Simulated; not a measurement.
# NaBiCs2Cl6, r2SCAN: a self-consistent calculation at fixed positions

Program: an electronic-structure code (development build), plane waves with its own PAW datasets. The cell is a slab in vacuum. It was generated, and needn't be a real material.

## Input

Lengths are in Å, energies in eV and positions fractional. Keys for the starting density, mixing and convergence are left out.

```yaml
crystal:
  lattice:
    - [7.466102, 0.0, 0.0]
    - [3.581619, 6.510125, 0.0]
    - [0.0, 0.0, 16.135883]
  atoms:
    - { symbol: Na, position: [0.046619, 0.050465, 0.048307] }
    - { symbol: Bi, position: [0.713476, 0.696891, 0.249132] }
    - { symbol: Cs, position: [0.38407, 0.382779, 0.144883] }
    - { symbol: Cs, position: [0.037576, 0.036357, 0.342221] }
    - { symbol: Cl, position: [0.872987, 0.36769, 0.154742] }
    - { symbol: Cl, position: [0.356244, 0.879915, 0.145543] }
    - { symbol: Cl, position: [0.539852, 0.01465, 0.340562] }
    - { symbol: Cl, position: [0.046018, 0.512434, 0.342881] }
    - { symbol: Cl, position: [0.561182, 0.537359, 0.341542] }
    - { symbol: Cl, position: [0.864796, 0.858029, 0.151515] }
kpoints:
  mp_grid: { grid: [3, 3, 1], shift: [0.0, 0.0, 0.0] }
magnetization:
  spin_polarized: false
scf:
  occupations: { method: fermi_dirac }
  lower_state_search: "off"
hamiltonian:
  pseudopotentials: { kind: paw }
  xc: r2scan
basis:
  ecutwfc: 500
```

## Result

- Free energy: -31789.0791 eV per cell, -3178.9079 eV per atom (its zero depends on the PAW datasets)
- Energy extrapolated to zero smearing: -31789.0791 eV per cell
- Valence electrons: 84
- k-points at the start of the run: 5
- Spin: not polarised

Electrons near each atom are the smooth valence density's integral over a sphere (radii in Å: Na 1.40, Bi 1.40, Cs 1.40, Cl 1.28). The spheres may overlap, only waves up to 11 Å⁻¹ are summed, and the values aren't ionic charges.

| Atom | Electrons |
|---|---|
| Na 1 | 8.20 |
| Bi 2 | 12.71 |
| Cs 3 | 6.67 |
| Cs 4 | 6.67 |
| Cl 5 | 6.27 |
| Cl 6 | 6.23 |
| Cl 7 | 6.23 |
| Cl 8 | 6.20 |
| Cl 9 | 6.26 |
| Cl 10 | 6.27 |

Long-wave Fourier components of the smooth valence density, as the integral over the cell of the density times exp(-iG·r), in electrons:

| h k l | d, Å | Re | Im |
|---|---|---|---|
| 0 0 1 | 16.136 | 9.62 | -65.4 |
| 0 0 2 | 8.068 | -25.4 | -6.19 |
| 1 0 0 | 6.542 | 5.06 | 10.2 |
| 0 1 0 | 6.510 | 3.25 | 9.21 |
| 1 1 0 | 6.412 | -4.06 | -13.1 |
| 1 0 1 | 6.062 | 17.9 | -2.82 |
| 1 0 -1 | 6.062 | -5.48 | -2.84 |
| 0 1 1 | 6.037 | 17.3 | -0.22 |
| 0 1 -1 | 6.037 | -3.93 | -3.90 |
| 1 1 1 | 5.958 | -2.76 | 5.45 |
| 1 1 -1 | 5.958 | 16.3 | -11.3 |
| 0 0 3 | 5.379 | 5.44 | -6.22 |
| 1 0 2 | 5.081 | 5.92 | -17.2 |
| 1 0 -2 | 5.081 | 9.78 | -10.4 |

This state isn't known to be the ground state.
